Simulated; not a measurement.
# I6Si2, r2SCAN: a self-consistent calculation at fixed positions

Program: an electronic-structure code (development build), plane waves with its own PAW datasets. The cell is strained, with displaced atoms. It was generated, and needn't be a real material.

## Input

Lengths are in Å, energies in eV and positions fractional. Keys for the starting density, mixing and convergence are left out.

```yaml
crystal:
  lattice:
    - [7.152439, 0.136865, -0.071394]
    - [-3.457691, 6.186835, 0.035983]
    - [-3.610479, 2.016998, 7.279379]
  atoms:
    - { symbol: I, position: [0.757127, 0.904581, 0.261085] }
    - { symbol: I, position: [0.093626, 0.593242, 0.265045] }
    - { symbol: I, position: [0.422187, 0.243756, 0.256211] }
    - { symbol: I, position: [0.253644, 0.09956, 0.741084] }
    - { symbol: I, position: [0.89608, 0.413083, 0.740324] }
    - { symbol: I, position: [0.583557, 0.748366, 0.743174] }
    - { symbol: Si, position: [0.049883, 0.945714, 0.156679] }
    - { symbol: Si, position: [0.946461, 0.051091, 0.844243] }
kpoints:
  mp_grid: { grid: [3, 3, 3], shift: [0.5, 0.0, 0.0] }
magnetization:
  spin_polarized: false
scf:
  occupations: { method: fermi_dirac }
  lower_state_search: "off"
hamiltonian:
  pseudopotentials: { kind: paw }
  xc: r2scan
basis:
  ecutwfc: 500
```

## Result

- Free energy: -46449.3658 eV per cell, -5806.1707 eV per atom (its zero depends on the PAW datasets)
- Energy extrapolated to zero smearing: -46449.3658 eV per cell
- Valence electrons: 110
- k-points at the start of the run: 14
- Spin: not polarised

Electrons near each atom are the smooth valence density's integral over a sphere (radii in Å: I 1.40, Si 1.40). The spheres may overlap, only waves up to 11 Å⁻¹ are summed, and the values aren't ionic charges.

| Atom | Electrons |
|---|---|
| I 1 | 15.10 |
| I 2 | 15.14 |
| I 3 | 15.07 |
| I 4 | 15.07 |
| I 5 | 15.09 |
| I 6 | 15.07 |
| Si 7 | 3.54 |
| Si 8 | 3.40 |

Long-wave Fourier components of the smooth valence density, as its integral over the cell times exp(-iG·r), in electrons:

| h k l | d, Å | Re | Im |
|---|---|---|---|
| 0 0 1 | 7.242 | -2.03 | 0.04 |
| 1 0 0 | 6.031 | 3.75 | 1.27 |
| 0 1 0 | 6.007 | 4.90 | 0.23 |
| 1 -1 -1 | 5.905 | 6.25 | -0.68 |
| 1 0 -1 | 5.498 | 5.15 | 1.25 |
| 0 1 1 | 5.420 | 7.48 | -1.65 |
| 1 -1 0 | 5.283 | 5.58 | -2.39 |
| 0 1 -1 | 4.099 | -1.51 | 0.72 |
| 1 -1 -2 | 4.094 | 0.20 | 2.87 |
| 1 0 1 | 4.081 | -1.46 | -1.06 |
| 1 1 0 | 3.662 | -30.6 | 0.52 |
| 0 0 2 | 3.621 | -70.1 | 0.99 |
| 1 0 -2 | 3.608 | 1.04 | -1.82 |
| 2 -1 -1 | 3.574 | -34.1 | 0.07 |

This state isn't known to be the ground state.
